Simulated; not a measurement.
# Os4Se6Hf2, r2SCAN: a self-consistent calculation at fixed positions

Program: an electronic-structure code (development build), plane waves with its own PAW datasets. The cell is a known structure type with other elements put in, then strained and with its atoms displaced. It was generated, and needn't be a real material.

## Input

Lengths are in Å, energies in eV and positions fractional. Keys for the starting density, mixing and convergence are left out.

```yaml
crystal:
  lattice:
    - [-0.053109, 3.906942, 0.014861]
    - [9.489161, -2.085707, 0.066458]
    - [0.790741, -0.038028, -6.729645]
  atoms:
    - { symbol: Os, position: [0.945463, 0.908167, 0.150457] }
    - { symbol: Os, position: [0.053876, 0.097198, 0.85071] }
    - { symbol: Se, position: [0.436868, 0.836802, 0.36808] }
    - { symbol: Se, position: [0.576062, 0.164124, 0.635035] }
    - { symbol: Se, position: [0.227285, 0.495846, 0.784186] }
    - { symbol: Se, position: [0.745611, 0.501157, 0.216513] }
    - { symbol: Os, position: [0.30271, 0.581422, 0.421945] }
    - { symbol: Os, position: [0.709067, 0.424073, 0.564912] }
    - { symbol: Se, position: [0.922981, 0.834539, 0.82375] }
    - { symbol: Se, position: [0.077285, 0.168531, 0.169766] }
    - { symbol: Hf, position: [0.337004, 0.710302, 0.056628] }
    - { symbol: Hf, position: [0.631832, 0.283196, 0.948118] }
kpoints:
  mp_grid: { grid: [5, 2, 3], shift: [0.5, 0.5, 0.5] }
magnetization:
  spin_polarized: false
scf:
  occupations: { method: fermi_dirac }
  lower_state_search: "off"
hamiltonian:
  pseudopotentials: { kind: paw }
  xc: r2scan
basis:
  ecutwfc: 500
```

## Result

- Free energy: -109927.0164 eV per cell, -9160.5847 eV per atom (its zero depends on the PAW datasets)
- Energy extrapolated to zero smearing: -109926.8899 eV per cell
- Valence electrons: 212
- k-points at the start of the run: 15
- Spin: not polarised

Electrons near each atom are the smooth valence density's integral over a sphere (radii in Å: Os 1.40, Se 1.40, Hf 1.40). The spheres may overlap, only waves up to 11 Å⁻¹ are summed, and the values aren't ionic charges.

| Atom | Electrons |
|---|---|
| Os 1 | 15.12 |
| Os 2 | 15.20 |
| Se 3 | 15.42 |
| Se 4 | 15.41 |
| Se 5 | 15.29 |
| Se 6 | 15.37 |
| Os 7 | 15.14 |
| Os 8 | 15.09 |
| Se 9 | 15.33 |
| Se 10 | 15.45 |
| Hf 11 | 24.16 |
| Hf 12 | 24.22 |

Long-wave Fourier components of the smooth valence density, as its integral over the cell times exp(-iG·r), in electrons:

| h k l | d, Å | Re | Im |
|---|---|---|---|
| 0 1 0 | 9.404 | -12.2 | -0.68 |
| 0 0 1 | 6.736 | 35.8 | -1.31 |
| 0 1 1 | 5.782 | 45.3 | -0.16 |
| 0 1 -1 | 5.214 | -13.5 | -2.86 |
| 0 2 0 | 4.702 | -15.0 | -1.54 |
| 0 2 1 | 4.069 | -34.3 | -2.37 |
| 1 -1 0 | 3.845 | -8.99 | -0.61 |
| 1 0 0 | 3.804 | -8.34 | -1.05 |
| 0 2 -1 | 3.673 | -31.2 | -1.36 |
| 1 -1 -1 | 3.383 | 2.51 | -0.63 |
| 0 0 2 | 3.368 | -1.66 | -0.14 |
| 1 -2 0 | 3.355 | 60.1 | 2.31 |
| 1 0 1 | 3.333 | 12.1 | -1.09 |
| 1 -1 1 | 3.296 | 26.2 | -2.56 |

This state isn't known to be the ground state.
